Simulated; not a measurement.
# CaS, a composed functional: a self-consistent calculation at fixed positions

Program: an electronic-structure code (development build), plane waves with its own PAW datasets. The cell matches entry 1011236 of the Crystallography Open Database, at 0.998 times its volume per atom.

## Input

Lengths are in Å, energies in eV and positions fractional. Keys for the starting density, mixing and convergence are left out.

```yaml
crystal:
  lattice:
    - [0.0, 2.84078937, 2.84078937]
    - [2.84078937, 0.0, 2.84078937]
    - [2.84078937, 2.84078937, 0.0]
  atoms:
    - { symbol: Ca, position: [0.0, 0.0, 0.0] }
    - { symbol: S, position: [0.5, 0.5, 0.5] }
kpoints:
  mp_grid: { grid: [6, 6, 6], shift: [0.0, 0.0, 0.0] }
magnetization:
  spin_polarized: false
scf:
  occupations: { method: cold, width: 0.0108 }
  lower_state_search: "off"
hamiltonian:
  pseudopotentials: { kind: paw }
  xc: { exchange: { pbe: 0.4, rpw86: 0.6 }, correlation: pbesol }
basis:
  ecutwfc: 420
```

## Result

- Free energy: -2749.3785 eV per cell, -1374.6892 eV per atom (its zero depends on the PAW datasets)
- Energy extrapolated to zero smearing: -2749.3785 eV per cell
- Valence electrons: 16
- k-points at the start of the run: 16
- Spin: not polarised

Electrons near each atom are the smooth valence density's integral over a sphere (radii in Å: Ca 1.40, S 1.32). The spheres may overlap, only waves up to 11 Å⁻¹ are summed, and the values aren't ionic charges.

| Atom | Electrons |
|---|---|
| Ca 1 | 8.48 |
| S 2 | 5.43 |

Long-wave Fourier components of the smooth valence density, as its integral over the cell times exp(-iG·r), in electrons:

| h k l | d, Å | Re | Im |
|---|---|---|---|
| 0 0 1 | 3.280 | 2.89 | 0.00 |
| 0 1 0 | 3.280 | 2.89 | 0.00 |
| 1 0 0 | 3.280 | 2.89 | 0.00 |
| 1 1 1 | 3.280 | 2.89 | 0.00 |
| 0 1 1 | 2.841 | 7.84 | 0.00 |
| 1 0 1 | 2.841 | 7.84 | 0.00 |
| 1 1 0 | 2.841 | 7.84 | 0.00 |
| 0 1 -1 | 2.009 | 4.41 | 0.00 |
| 1 0 -1 | 2.009 | 4.41 | 0.00 |
| 1 1 2 | 2.009 | 4.41 | 0.00 |
| 1 2 1 | 2.009 | 4.41 | 0.00 |
| 1 -1 0 | 2.009 | 4.41 | 0.00 |
| 2 1 1 | 2.009 | 4.41 | 0.00 |
| 1 1 -1 | 1.713 | 2.51 | 0.00 |

This state isn't known to be the ground state.
